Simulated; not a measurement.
# Ti2NaAlF6, PBEsol +U: a self-consistent calculation at fixed positions

Program: an electronic-structure code (development build), plane waves with its own PAW datasets. The cell is a known structure type with other elements put in, then strained and with its atoms displaced. It was generated, and needn't be a real material.

## Input

Lengths are in Å, energies in eV and positions fractional. Keys for the starting density, mixing and convergence are left out.

```yaml
crystal:
  lattice:
    - [-0.039068, 3.662327, 4.013558]
    - [3.655302, 0.027823, 3.946667]
    - [3.613648, 3.553781, 0.069478]
  atoms:
    - { symbol: Ti, position: [0.25771, 0.259698, 0.247081], spin: 1.0 }
    - { symbol: Ti, position: [0.751993, 0.751861, 0.759714], spin: 1.0 }
    - { symbol: Na, position: [0.503184, 0.489012, 0.514827] }
    - { symbol: Al, position: [0.994406, 0.985253, 0.996152] }
    - { symbol: F, position: [0.792084, 0.246603, 0.196767] }
    - { symbol: F, position: [0.236907, 0.765647, 0.21704] }
    - { symbol: F, position: [0.203898, 0.794948, 0.803594] }
    - { symbol: F, position: [0.774151, 0.207948, 0.786861] }
    - { symbol: F, position: [0.220307, 0.216846, 0.789595] }
    - { symbol: F, position: [0.767696, 0.797011, 0.203423] }
kpoints:
  mp_grid: { grid: [4, 4, 4], shift: [0.5, 0.5, 0.0] }
magnetization:
  spin_polarized: true
scf:
  occupations: { method: fermi_dirac }
hamiltonian:
  pseudopotentials: { kind: paw }
  xc: pbesol
  hubbard:
    projectors: all-electron-ortho-atomic
    sites:
      - { species: Ti, l: d, u_eff: 4.78 }
      - { species: F, l: p, u_eff: 0.0 }
    v: [{ species: [Ti, F], l: [d, p], v: 0.35, r_cut: 2.908 }]
basis:
  ecutwfc: 420
```

## Result

- Free energy: -11748.0444 eV per cell, -1174.8044 eV per atom (its zero depends on the PAW datasets)
- Energy extrapolated to zero smearing: -11748.0320 eV per cell
- Valence electrons: 78
- k-points at the start of the run: 32
- Spin: collinear
- Total spin moment of the cell: about 6.0 μB

Electrons near each atom are the smooth valence density's integral over a sphere (radii in Å: Ti 1.40, Na 1.40, Al 1.40, F 0.96). The spheres may overlap, only waves up to 11 Å⁻¹ are summed, and the values aren't ionic charges. The spin moments are the program's own, from other spheres that don't overlap.

| Atom | Electrons | Spin moment, μB |
|---|---|---|
| Ti 1 | 10.78 | 2.21 |
| Ti 2 | 10.79 | 2.13 |
| Na 3 | 9.09 | 0.00 |
| Al 4 | 9.96 | 0.00 |
| F 5 | 6.83 | 0.01 |
| F 6 | 6.85 | 0.01 |
| F 7 | 6.97 | 0.02 |
| F 8 | 6.91 | 0.02 |
| F 9 | 6.79 | 0.01 |
| F 10 | 6.85 | 0.02 |

Long-wave Fourier components of the smooth valence density, as its integral over the cell times exp(-iG·r), in electrons:

| h k l | d, Å | Re | Im |
|---|---|---|---|
| 1 0 0 | 4.381 | 0.13 | 0.25 |
| 1 1 1 | 4.315 | -0.08 | 0.26 |
| 0 1 0 | 4.281 | 0.48 | -0.62 |
| 0 0 1 | 4.212 | 4.63 | 0.78 |
| 1 1 0 | 3.943 | 3.74 | 0.92 |
| 0 1 1 | 3.653 | 4.38 | 2.92 |
| 1 0 1 | 3.592 | 3.44 | 1.50 |
| 2 1 1 | 2.705 | 10.9 | -3.62 |
| 1 2 1 | 2.682 | 11.7 | 2.42 |
| 1 0 -1 | 2.678 | 12.9 | -0.17 |
| 0 1 -1 | 2.609 | 11.8 | -0.77 |
| 1 -1 0 | 2.590 | 11.3 | 0.11 |
| 1 1 2 | 2.533 | 11.3 | -0.98 |
| 2 1 0 | 2.369 | -5.79 | -0.76 |

This state isn't known to be the ground state.
